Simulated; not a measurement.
# Te4Se2La2, PBE: a self-consistent calculation at fixed positions

Program: an electronic-structure code (development build), plane waves with its own PAW datasets. The cell is strained, with displaced atoms. It was generated, and needn't be a real material.

## Input

Lengths are in Å, energies in eV and positions fractional. Keys for the starting density, mixing and convergence are left out.

```yaml
crystal:
  lattice:
    - [4.383494, 0.013661, 0.03686]
    - [2.151354, -13.157172, 0.016013]
    - [-0.036963, -0.00082, -4.363774]
  atoms:
    - { symbol: Te, position: [0.883977, 0.130556, 0.747989] }
    - { symbol: Te, position: [0.075461, 0.839965, 0.232068] }
    - { symbol: Te, position: [0.548403, 0.865286, 0.747209] }
    - { symbol: Te, position: [0.44843, 0.135918, 0.265735] }
    - { symbol: Se, position: [0.321396, 0.417021, 0.768162] }
    - { symbol: Se, position: [0.715642, 0.604563, 0.256668] }
    - { symbol: La, position: [0.195874, 0.643759, 0.836323] }
    - { symbol: La, position: [0.78799, 0.344335, 0.290801] }
kpoints:
  mp_grid: { grid: [4, 2, 4], shift: [0.5, 0.5, 0.0] }
magnetization:
  spin_polarized: false
scf:
  occupations: { method: gaussian, width: 0.0205 }
  lower_state_search: "off"
hamiltonian:
  pseudopotentials: { kind: paw }
  xc: pbe
basis:
  ecutwfc: 420
```

## Result

- Free energy: -51367.0329 eV per cell, -6420.8791 eV per atom (its zero depends on the PAW datasets)
- Energy extrapolated to zero smearing: -51367.0321 eV per cell
- Valence electrons: 118
- k-points at the start of the run: 16
- Spin: not polarised

Electrons near each atom are the smooth valence density's integral over a sphere (radii in Å: Te 1.40, Se 1.40, La 1.40). The spheres may overlap, only waves up to 11 Å⁻¹ are summed, and the values aren't ionic charges.

| Atom | Electrons |
|---|---|
| Te 1 | 14.05 |
| Te 2 | 14.05 |
| Te 3 | 13.98 |
| Te 4 | 14.06 |
| Se 5 | 15.05 |
| Se 6 | 15.06 |
| La 7 | 8.18 |
| La 8 | 8.08 |

Long-wave Fourier components of the smooth valence density, as the integral over the cell of the density times exp(-iG·r), in electrons:

| h k l | d, Å | Re | Im |
|---|---|---|---|
| 0 1 0 | 13.164 | 1.17 | 3.00 |
| 0 2 0 | 6.582 | -4.66 | -3.23 |
| 0 3 0 | 4.388 | -24.2 | -5.48 |
| 0 0 1 | 4.363 | 2.50 | -0.64 |
| 1 0 0 | 4.328 | -8.17 | 3.43 |
| 1 1 0 | 4.319 | 2.76 | 6.78 |
| 0 1 1 | 4.142 | 3.97 | 5.67 |
| 0 1 -1 | 4.141 | -8.49 | 3.70 |
| 1 -1 0 | 3.931 | 1.65 | -1.26 |
| 1 2 0 | 3.912 | 10.2 | -3.83 |
| 0 2 1 | 3.637 | -14.1 | 7.74 |
| 0 2 -1 | 3.636 | 14.2 | -7.97 |
| 1 -2 0 | 3.379 | -22.2 | 0.48 |
| 1 3 0 | 3.358 | -14.3 | 3.81 |

This state isn't known to be the ground state.
